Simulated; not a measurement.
# P2Li2Be2, PBEsol: a self-consistent calculation at fixed positions

Program: an electronic-structure code (development build), plane waves with its own PAW datasets. The cell is a known structure type with other elements put in, then strained and with its atoms displaced. It was generated, and needn't be a real material.

## Input

Lengths are in Å, energies in eV and positions fractional. Keys for the starting density, mixing and convergence are left out.

```yaml
crystal:
  lattice:
    - [3.63187, -0.012003, -0.001096]
    - [-0.012003, 3.617565, -0.000264]
    - [-0.001818, -0.000437, 6.017318]
  atoms:
    - { symbol: P, position: [0.080515, 0.473607, 0.795822] }
    - { symbol: P, position: [0.483054, 0.106674, 0.201633] }
    - { symbol: Li, position: [0.932944, 0.432792, 0.362928] }
    - { symbol: Li, position: [0.521948, 0.936145, 0.671966] }
    - { symbol: Be, position: [0.997374, 0.983394, 0.960746] }
    - { symbol: Be, position: [0.578062, 0.518345, 0.010768] }
kpoints:
  mp_grid: { grid: [5, 5, 3], shift: [0.5, 0.5, 0.0] }
magnetization:
  spin_polarized: false
scf:
  occupations: { method: fermi_dirac }
  lower_state_search: "off"
hamiltonian:
  pseudopotentials: { kind: paw }
  xc: pbesol
basis:
  ecutwfc: 420
```

## Result

- Free energy: -2068.9719 eV per cell, -344.8286 eV per atom (its zero depends on the PAW datasets)
- Energy extrapolated to zero smearing: -2068.9709 eV per cell
- Valence electrons: 20
- k-points at the start of the run: 38
- Spin: not polarised

Electrons near each atom are the smooth valence density's integral over a sphere (radii in Å: P 1.39, Li 1.40, Be 1.31). The spheres may overlap, only waves up to 11 Å⁻¹ are summed, and the values aren't ionic charges.

| Atom | Electrons |
|---|---|
| P 1 | 4.85 |
| P 2 | 4.77 |
| Li 3 | 2.90 |
| Li 4 | 2.82 |
| Be 5 | 2.35 |
| Be 6 | 2.49 |

Long-wave Fourier components of the smooth valence density, as the integral over the cell of the density times exp(-iG·r), in electrons:

| h k l | d, Å | Re | Im |
|---|---|---|---|
| 0 0 1 | 6.017 | 2.37 | 0.55 |
| 1 0 0 | 3.632 | -0.37 | 0.04 |
| 0 1 0 | 3.618 | -0.52 | -1.91 |
| 1 0 -1 | 3.110 | -1.46 | -1.50 |
| 1 0 1 | 3.108 | 0.83 | 0.17 |
| 0 1 -1 | 3.101 | 2.37 | 0.16 |
| 0 1 1 | 3.100 | -2.01 | -0.55 |
| 0 0 2 | 3.009 | -3.30 | 0.43 |
| 1 -1 0 | 2.571 | -4.29 | 0.58 |
| 1 1 0 | 2.555 | -4.16 | -0.82 |
| 1 -1 -1 | 2.365 | 3.69 | -0.54 |
| 1 -1 1 | 2.364 | -0.07 | -0.59 |
| 1 1 -1 | 2.352 | 1.80 | 1.76 |
| 1 1 1 | 2.351 | 1.05 | 0.43 |

This state isn't known to be the ground state.
